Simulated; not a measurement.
# Au2Ba2S8B2, PBEsol: a self-consistent calculation at fixed positions

Program: an electronic-structure code (development build), plane waves with its own PAW datasets. The cell is a known structure type with other elements put in, at an estimated volume, with no exact symmetry. It was generated, and needn't be a real material.

## Input

Lengths are in Å, energies in eV and positions fractional. Keys for the starting density, mixing and convergence are left out.

```yaml
crystal:
  lattice:
    - [-0.00832108, 5.99659553, 0.06714146]
    - [7.42845228, -3.00828197, 0.10586991]
    - [1.36847786, -0.0816259, -6.99160791]
  atoms:
    - { symbol: Au, position: [0.4422, 0.910037, 0.245914] }
    - { symbol: Au, position: [0.559478, 0.10041, 0.763626] }
    - { symbol: Ba, position: [0.819124, 0.634314, 0.703732] }
    - { symbol: Ba, position: [0.187815, 0.373862, 0.312244] }
    - { symbol: S, position: [0.33563, 0.679095, 0.550899] }
    - { symbol: S, position: [0.658452, 0.317998, 0.46348] }
    - { symbol: S, position: [0.982624, 0.930638, 0.32611] }
    - { symbol: S, position: [0.023834, 0.074329, 0.678333] }
    - { symbol: S, position: [0.59947, 0.71261, 0.057812] }
    - { symbol: S, position: [0.886554, 0.270896, 0.939672] }
    - { symbol: S, position: [0.406475, 0.283433, 0.938998] }
    - { symbol: S, position: [0.124372, 0.732753, 0.069893] }
    - { symbol: B, position: [0.884123, 0.791633, 0.154162] }
    - { symbol: B, position: [0.104657, 0.190628, 0.858232] }
kpoints:
  mp_grid: { grid: [3, 3, 3], shift: [0.0, 0.5, 0.0] }
magnetization:
  spin_polarized: false
scf:
  occupations: { method: fermi_dirac }
  lower_state_search: "off"
hamiltonian:
  pseudopotentials: { kind: paw }
  xc: pbesol
basis:
  ecutwfc: 420
```

## Result

- Free energy: -45130.3116 eV per cell, -3223.5937 eV per atom (its zero depends on the PAW datasets)
- Energy extrapolated to zero smearing: -45130.1629 eV per cell
- Valence electrons: 112
- k-points at the start of the run: 14
- Spin: not polarised

Electrons near each atom are the smooth valence density's integral over a sphere (radii in Å: Au 1.40, Ba 1.40, S 1.32, B 1.15). The spheres may overlap, only waves up to 11 Å⁻¹ are summed, and the values aren't ionic charges.

| Atom | Electrons |
|---|---|
| Au 1 | 17.67 |
| Au 2 | 17.73 |
| Ba 3 | 7.37 |
| Ba 4 | 7.37 |
| S 5 | 5.17 |
| S 6 | 5.19 |
| S 7 | 5.46 |
| S 8 | 5.56 |
| S 9 | 5.49 |
| S 10 | 5.51 |
| S 11 | 5.46 |
| S 12 | 5.50 |
| B 13 | 3.54 |
| B 14 | 3.61 |

Long-wave Fourier components of the smooth valence density, as its integral over the cell times exp(-iG·r), in electrons:

| h k l | d, Å | Re | Im |
|---|---|---|---|
| 0 1 0 | 7.313 | 20.6 | -0.75 |
| 0 0 1 | 7.015 | 3.96 | 0.42 |
| 0 1 1 | 5.568 | 23.3 | -0.82 |
| 1 0 0 | 5.550 | -17.7 | -0.22 |
| 1 -1 0 | 5.545 | -18.7 | -1.06 |
| 0 1 -1 | 4.673 | -17.1 | 0.34 |
| 1 -1 -1 | 4.546 | -11.2 | -0.92 |
| 1 0 1 | 4.451 | -17.7 | 1.05 |
| 1 0 -1 | 4.260 | 14.5 | 0.79 |
| 1 -1 1 | 4.177 | 10.0 | -0.11 |
| 1 1 0 | 3.785 | -11.4 | 0.71 |
| 1 -2 0 | 3.780 | -16.7 | -1.40 |
| 0 2 0 | 3.656 | -6.63 | -1.15 |
| 1 -2 -1 | 3.556 | -17.1 | -2.09 |

This state isn't known to be the ground state.
